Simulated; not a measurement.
# KScS2Se, PBEsol with spin-orbit coupling: a self-consistent calculation at fixed positions

Program: an electronic-structure code (development build), plane waves with its own PAW datasets. The cell is a crystal's, with a point defect. It was generated, and needn't be a real material.

## Input

Lengths are in Å, energies in eV and positions fractional. Keys for the starting density, mixing and convergence are left out.

```yaml
crystal:
  lattice:
    - [4.239437, -0.004714, -0.013185]
    - [-2.123801, 3.672764, 0.033074]
    - [-0.022328, -2.388839, 8.030188]
  atoms:
    - { symbol: K, position: [0.996818, 0.003919, 0.984897] }
    - { symbol: Sc, position: [0.532897, 0.988329, 0.512229] }
    - { symbol: S, position: [0.245929, 0.479918, 0.695403] }
    - { symbol: S, position: [0.75684, 0.518583, 0.301279] }
    - { symbol: Se, position: [0.277528, 0.270589, 0.348189] }
kpoints:
  mp_grid: { grid: [5, 5, 3], shift: [0.5, 0.0, 0.5] }
magnetization:
  noncollinear: true
  spin_orbit: true
scf:
  occupations: { method: fermi_dirac }
hamiltonian:
  pseudopotentials: { kind: paw_fr }
  xc: pbesol
basis:
  ecutwfc: 420
```

## Result

- Free energy: -10824.0686 eV per cell, -2164.8137 eV per atom (its zero depends on the PAW datasets)
- Energy extrapolated to zero smearing: -10824.0593 eV per cell
- Valence electrons: 48
- k-points at the start of the run: 38
- Spin: spinor wavefunctions, with every site's spin moment under 0.01 μB

Electrons near each atom are the smooth valence density's integral over a sphere (radii in Å: K 1.40, Sc 1.40, S 1.32, Se 1.40). The spheres may overlap, only waves up to 11 Å⁻¹ are summed, and the values aren't ionic charges.

| Atom | Electrons |
|---|---|
| K 1 | 7.84 |
| Sc 2 | 9.50 |
| S 3 | 5.23 |
| S 4 | 5.92 |
| Se 5 | 15.86 |

Long-wave Fourier components of the smooth valence density, as its integral over the cell times exp(-iG·r), in electrons:

| h k l | d, Å | Re | Im |
|---|---|---|---|
| 0 0 1 | 8.047 | -14.1 | -10.6 |
| 0 0 2 | 4.024 | 3.37 | 11.8 |
| 1 -1 0 | 3.639 | 11.7 | 1.76 |
| 1 0 0 | 3.627 | -2.96 | -10.5 |
| 0 1 -1 | 3.621 | 10.9 | 3.96 |
| 0 1 0 | 3.526 | 4.60 | -11.5 |
| 1 0 -1 | 3.507 | 17.1 | 4.04 |
| 1 -1 1 | 3.503 | -1.50 | -11.1 |
| 1 -1 -1 | 3.156 | 10.9 | 7.81 |
| 1 0 1 | 3.137 | 8.97 | 6.78 |
| 0 1 -2 | 3.116 | 6.29 | 5.33 |
| 0 1 1 | 2.942 | -6.99 | 7.62 |
| 1 0 -2 | 2.918 | -7.86 | 4.64 |
| 1 -1 2 | 2.906 | -1.24 | 13.9 |

This state isn't known to be the ground state.
